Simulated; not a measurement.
# S5In2Zn2, PBE +U: a self-consistent calculation at fixed positions

Program: an electronic-structure code (development build), plane waves with its own PAW datasets. The cell matches entry 1539815 of the Crystallography Open Database, at 0.983 times its volume per atom.

## Input

Lengths are in Å, energies in eV and positions fractional. Keys for the starting density, mixing and convergence are left out.

```yaml
crystal:
  lattice:
    - [3.828395, 0.0, 0.0]
    - [-1.914198, 3.31549, 0.0]
    - [-1.914198, 1.105163, 15.336779]
  atoms:
    - { symbol: S, position: [0.607, 0.393, 0.821] }
    - { symbol: S, position: [0.469, 0.531, 0.407] }
    - { symbol: S, position: [0.744, 0.256, 0.232] }
    - { symbol: S, position: [0.005, 0.995, 0.015] }
    - { symbol: S, position: [0.868, 0.132, 0.604] }
    - { symbol: In, position: [0.106, 0.894, 0.318] }
    - { symbol: In, position: [0.921, 0.079, 0.763] }
    - { symbol: Zn, position: [0.691, 0.309, 0.073] }
    - { symbol: Zn, position: [0.521, 0.479, 0.563] }
kpoints:
  mp_grid: { grid: [5, 5, 2], shift: [0.0, 0.0, 0.5] }
magnetization:
  spin_polarized: false
scf:
  occupations: { method: fermi_dirac }
  lower_state_search: "off"
hamiltonian:
  pseudopotentials: { kind: paw }
  xc: pbe
  hubbard:
    projectors: all-electron-ortho-atomic
    sites: [{ species: In, l: d, u_eff: 3.44 }]
basis:
  ecutwfc: 420
```

## Result

- Free energy: -22348.8427 eV per cell, -2483.2047 eV per atom (its zero depends on the PAW datasets)
- Energy extrapolated to zero smearing: -22348.8313 eV per cell
- Valence electrons: 80
- k-points at the start of the run: 15
- Spin: not polarised

Electrons near each atom are the smooth valence density's integral over a sphere (radii in Å: S 1.32, In 1.40, Zn 1.40). The spheres may overlap, only waves up to 11 Å⁻¹ are summed, and the values aren't ionic charges.

| Atom | Electrons |
|---|---|
| S 1 | 5.46 |
| S 2 | 5.40 |
| S 3 | 5.39 |
| S 4 | 5.31 |
| S 5 | 5.51 |
| In 6 | 11.51 |
| In 7 | 11.75 |
| Zn 8 | 11.29 |
| Zn 9 | 11.51 |

Eigenvalues of the Hubbard occupation matrices (for one spin):

- In 6 4d: 1.00 1.00 1.00 1.00 1.00
- In 7 4d: 1.00 1.00 1.00 1.00 1.00

Long-wave Fourier components of the smooth valence density, as its integral over the cell times exp(-iG·r), in electrons:

| h k l | d, Å | Re | Im |
|---|---|---|---|
| 0 0 1 | 15.337 | -4.94 | -0.43 |
| 0 0 2 | 7.668 | -4.19 | -4.37 |
| 0 0 3 | 5.112 | 6.72 | -6.01 |
| 0 0 4 | 3.834 | 5.04 | -32.6 |
| 0 1 0 | 3.307 | 1.23 | -14.9 |
| 1 0 0 | 3.307 | 1.23 | 14.9 |
| 1 -1 -1 | 3.307 | 1.23 | -14.9 |
| 0 1 1 | 3.282 | 11.7 | -8.51 |
| 1 -1 0 | 3.282 | 11.7 | -8.51 |
| 1 0 -1 | 3.282 | 11.7 | 8.51 |
| 0 1 -1 | 3.186 | 0.41 | -8.14 |
| 1 0 1 | 3.186 | 0.41 | 8.14 |
| 1 -1 -2 | 3.186 | 0.41 | -8.14 |
| 0 1 2 | 3.119 | -26.9 | 6.16 |

This state isn't known to be the ground state.
